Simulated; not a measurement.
# I2O2Br2, PBE: a self-consistent calculation at fixed positions

Program: an electronic-structure code (development build), plane waves with its own PAW datasets. The cell is a known structure type with other elements put in, at an estimated volume. It was generated, and needn't be a real material.

## Input

Lengths are in Å, energies in eV and positions fractional. Keys for the starting density, mixing and convergence are left out.

```yaml
crystal:
  lattice:
    - [4.578365, 0.0, 0.0]
    - [0.0, 3.830514, 0.0]
    - [0.0, 0.0, 9.908136]
  atoms:
    - { symbol: I, position: [0.25, 0.25, 0.102] }
    - { symbol: I, position: [0.75, 0.75, 0.898] }
    - { symbol: O, position: [0.25, 0.75, 0.965] }
    - { symbol: O, position: [0.75, 0.25, 0.035] }
    - { symbol: Br, position: [0.25, 0.75, 0.32] }
    - { symbol: Br, position: [0.75, 0.25, 0.68] }
kpoints:
  mp_grid: { grid: [4, 5, 2], shift: [0.0, 0.0, 0.0] }
magnetization:
  spin_polarized: false
scf:
  occupations: { method: fermi_dirac }
  lower_state_search: "off"
hamiltonian:
  pseudopotentials: { kind: paw }
  xc: pbe
basis:
  ecutwfc: 420
```

## Result

- Free energy: -21719.5382 eV per cell, -3619.9230 eV per atom (its zero depends on the PAW datasets)
- Energy extrapolated to zero smearing: -21719.4711 eV per cell
- Valence electrons: 60
- k-points at the start of the run: 18
- Spin: not polarised

Electrons near each atom are the smooth valence density's integral over a sphere (radii in Å: I 1.40, O 0.95, Br 1.40). The spheres may overlap, only waves up to 11 Å⁻¹ are summed, and the values aren't ionic charges.

| Atom | Electrons |
|---|---|
| I 1 | 14.84 |
| I 2 | 14.84 |
| O 3 | 5.48 |
| O 4 | 5.48 |
| Br 5 | 5.95 |
| Br 6 | 5.95 |

Long-wave Fourier components of the smooth valence density, as its integral over the cell times exp(-iG·r), in electrons:

| h k l | d, Å | Re | Im |
|---|---|---|---|
| 0 0 1 | 9.908 | 31.4 | 0.00 |
| 0 0 2 | 4.954 | 10.9 | 0.00 |
| 1 0 1 | 4.156 | -20.5 | 0.00 |
| 1 0 -1 | 4.156 | 20.5 | 0.00 |
| 0 1 1 | 3.573 | -8.93 | 0.00 |
| 0 1 -1 | 3.573 | 8.93 | 0.00 |
| 1 0 2 | 3.362 | -11.7 | 0.00 |
| 1 0 -2 | 3.362 | 11.7 | 0.00 |
| 0 0 3 | 3.303 | 6.43 | 0.00 |
| 0 1 2 | 3.030 | -27.5 | 0.00 |
| 0 1 -2 | 3.030 | 27.5 | 0.00 |
| 1 1 0 | 2.938 | -5.58 | 0.00 |
| 1 -1 0 | 2.938 | 5.58 | 0.00 |
| 1 1 1 | 2.817 | -9.02 | 0.00 |

This state isn't known to be the ground state.
